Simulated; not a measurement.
# Hg2Na, PBE: a self-consistent calculation at fixed positions

Program: an electronic-structure code (development build), plane waves with its own PAW datasets. The cell is strained, with displaced atoms. It was generated, and needn't be a real material.

## Input

Lengths are in Å, energies in eV and positions fractional. Keys for the starting density, mixing and convergence are left out.

```yaml
crystal:
  lattice:
    - [2.564701, 4.350588, -0.025166]
    - [-2.577931, 4.358226, 0.017353]
    - [-0.027312, -0.002897, 3.290383]
  atoms:
    - { symbol: Hg, position: [0.331062, 0.284504, 0.425609] }
    - { symbol: Hg, position: [0.749301, 0.642414, 0.46255] }
    - { symbol: Na, position: [0.983991, 0.029177, 0.066522] }
kpoints:
  mp_grid: { grid: [4, 4, 6], shift: [0.5, 0.0, 0.5] }
magnetization:
  spin_polarized: false
scf:
  occupations: { method: fermi_dirac }
  lower_state_search: "off"
hamiltonian:
  pseudopotentials: { kind: paw }
  xc: pbe
basis:
  ecutwfc: 420
```

## Result

- Free energy: -29113.5707 eV per cell, -9704.5236 eV per atom (its zero depends on the PAW datasets)
- Energy extrapolated to zero smearing: -29113.5494 eV per cell
- Valence electrons: 49
- k-points at the start of the run: 48
- Spin: not polarised

Electrons near each atom are the smooth valence density's integral over a sphere (radii in Å: Hg 1.40, Na 1.40). The spheres may overlap, only waves up to 11 Å⁻¹ are summed, and the values aren't ionic charges.

| Atom | Electrons |
|---|---|
| Hg 1 | 18.63 |
| Hg 2 | 18.63 |
| Na 3 | 8.31 |

Long-wave Fourier components of the smooth valence density, as its integral over the cell times exp(-iG·r), in electrons:

| h k l | d, Å | Re | Im |
|---|---|---|---|
| 0 1 0 | 4.434 | -5.96 | -4.52 |
| 1 0 0 | 4.422 | -0.33 | 2.79 |
| 1 1 0 | 4.354 | -16.6 | -0.08 |
| 0 0 1 | 3.290 | -18.7 | -12.0 |
| 0 1 1 | 2.659 | 11.2 | 0.41 |
| 1 0 -1 | 2.659 | 12.1 | -1.48 |
| 1 1 -1 | 2.627 | 20.0 | -3.45 |
| 0 1 -1 | 2.625 | 17.8 | 0.05 |
| 1 1 1 | 2.623 | 22.9 | 2.92 |
| 1 0 1 | 2.621 | 8.99 | -1.67 |
| 1 -1 0 | 2.571 | 24.6 | -8.05 |
| 1 2 0 | 2.531 | 24.8 | 2.36 |
| 2 1 0 | 2.525 | 22.7 | -4.59 |
| 0 2 0 | 2.217 | -4.79 | -7.07 |

This state isn't known to be the ground state.
